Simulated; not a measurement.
# Sc2S2C, PBE: a self-consistent calculation at fixed positions

Program: an electronic-structure code (development build), plane waves with its own PAW datasets. The cell is a known structure type with other elements put in, at an estimated volume. It was generated, and needn't be a real material.

## Input

Lengths are in Å, energies in eV and positions fractional. Keys for the starting density, mixing and convergence are left out.

```yaml
crystal:
  lattice:
    - [3.378678, 0.0, 0.0]
    - [-1.689339, 2.926024, 0.0]
    - [0.0, 0.0, 8.833759]
  atoms:
    - { symbol: Sc, position: [0.3333, 0.6667, 0.141] }
    - { symbol: Sc, position: [0.6667, 0.3333, 0.859] }
    - { symbol: S, position: [0.3333, 0.6667, 0.667] }
    - { symbol: S, position: [0.6667, 0.3333, 0.333] }
    - { symbol: C, position: [0.0, 0.0, 0.0] }
kpoints:
  mp_grid: { grid: [6, 6, 2], shift: [0.0, 0.0, 0.5] }
magnetization:
  spin_polarized: false
scf:
  occupations: { method: cold, width: 0.0364 }
  lower_state_search: "off"
hamiltonian:
  pseudopotentials: { kind: paw }
  xc: pbe
basis:
  ecutwfc: 420
```

## Result

- Free energy: -6330.2584 eV per cell, -1266.0517 eV per atom (its zero depends on the PAW datasets)
- Energy extrapolated to zero smearing: -6330.2577 eV per cell
- Valence electrons: 38
- k-points at the start of the run: 21
- Spin: not polarised

Electrons near each atom are the smooth valence density's integral over a sphere (radii in Å: Sc 1.40, S 1.32, C 1.06). The spheres may overlap, only waves up to 11 Å⁻¹ are summed, and the values aren't ionic charges.

| Atom | Electrons |
|---|---|
| Sc 1 | 9.82 |
| Sc 2 | 9.82 |
| S 3 | 5.16 |
| S 4 | 5.16 |
| C 5 | 3.71 |

Long-wave Fourier components of the smooth valence density, as its integral over the cell times exp(-iG·r), in electrons:

| h k l | d, Å | Re | Im |
|---|---|---|---|
| 0 0 1 | 8.834 | 11.1 | 0.00 |
| 0 0 2 | 4.417 | -4.16 | 0.00 |
| 0 0 3 | 2.945 | -3.67 | 0.00 |
| 0 1 0 | 2.926 | -6.31 | 0.00 |
| 1 0 0 | 2.926 | -6.31 | 0.00 |
| 1 -1 0 | 2.926 | -6.32 | 0.00 |
| 0 1 1 | 2.778 | 4.10 | 0.00 |
| 0 1 -1 | 2.778 | -4.96 | 0.00 |
| 1 0 1 | 2.778 | -4.96 | 0.00 |
| 1 0 -1 | 2.778 | 4.10 | 0.00 |
| 1 -1 1 | 2.778 | 4.09 | 0.00 |
| 1 -1 -1 | 2.778 | -4.97 | 0.00 |
| 0 1 2 | 2.439 | 15.0 | 0.00 |
| 0 1 -2 | 2.439 | -7.50 | 0.00 |

This state isn't known to be the ground state.
